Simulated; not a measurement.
# CdGa2Se4, PBE with spin-orbit coupling: a self-consistent calculation at fixed positions

Program: an electronic-structure code (development build), plane waves with its own PAW datasets. The cell is a known structure type with other elements put in, at an estimated volume, with no exact symmetry. It was generated, and needn't be a real material.

## Input

Lengths are in Å, energies in eV and positions fractional. Keys for the starting density, mixing and convergence are left out.

```yaml
crystal:
  lattice:
    - [-0.05035578, 5.69102303, 0.0892447]
    - [5.80553932, -0.05035578, -0.04953307]
    - [2.92559666, 2.73384265, -5.65938419]
  atoms:
    - { symbol: Cd, position: [0.998644, 0.015625, 0.009262] }
    - { symbol: Ga, position: [0.75057, 0.247071, 0.51082] }
    - { symbol: Ga, position: [0.486656, 0.498329, 0.014281] }
    - { symbol: Se, position: [0.389954, 0.412173, 0.72312] }
    - { symbol: Se, position: [0.582936, 0.133297, 0.284038] }
    - { symbol: Se, position: [0.881796, 0.884252, 0.687809] }
    - { symbol: Se, position: [0.134271, 0.610529, 0.271734] }
kpoints:
  mp_grid: { grid: [4, 4, 3], shift: [0.5, 0.0, 0.0] }
magnetization:
  noncollinear: true
  spin_orbit: true
scf:
  occupations: { method: fermi_dirac }
hamiltonian:
  pseudopotentials: { kind: paw_fr }
  xc: pbe
basis:
  ecutwfc: 420
```

## Result

- Free energy: -37704.2432 eV per cell, -5386.3205 eV per atom (its zero depends on the PAW datasets)
- Energy extrapolated to zero smearing: -37704.2432 eV per cell
- Valence electrons: 110
- k-points at the start of the run: 24
- Spin: spinor wavefunctions, with every site's spin moment under 0.01 μB

Electrons near each atom are the smooth valence density's integral over a sphere (radii in Å: Cd 1.40, Ga 1.40, Se 1.40). The spheres may overlap, only waves up to 11 Å⁻¹ are summed, and the values aren't ionic charges.

| Atom | Electrons |
|---|---|
| Cd 1 | 18.66 |
| Ga 2 | 12.22 |
| Ga 3 | 12.01 |
| Se 4 | 15.03 |
| Se 5 | 15.07 |
| Se 6 | 15.07 |
| Se 7 | 15.05 |

Long-wave Fourier components of the smooth valence density, as its integral over the cell times exp(-iG·r), in electrons:

| h k l | d, Å | Re | Im |
|---|---|---|---|
| 0 0 1 | 5.677 | 4.75 | -2.06 |
| 0 1 1 | 5.203 | 1.25 | 7.46 |
| 1 0 0 | 5.149 | 2.80 | 7.39 |
| 0 1 0 | 5.134 | 3.30 | -12.4 |
| 1 0 1 | 5.024 | 0.91 | -12.4 |
| 1 -1 0 | 4.098 | 16.3 | 2.57 |
| 1 1 1 | 4.028 | 16.1 | -4.68 |
| 1 -1 -1 | 3.377 | 34.4 | -40.1 |
| 1 1 0 | 3.301 | 35.2 | 45.0 |
| 1 -1 1 | 3.271 | 27.0 | 43.7 |
| 1 1 2 | 3.269 | 34.8 | -47.6 |
| 1 0 -1 | 3.196 | 7.59 | -12.9 |
| 0 1 2 | 3.194 | 12.8 | -11.6 |
| 0 1 -1 | 3.146 | 3.98 | 6.96 |

This state isn't known to be the ground state.
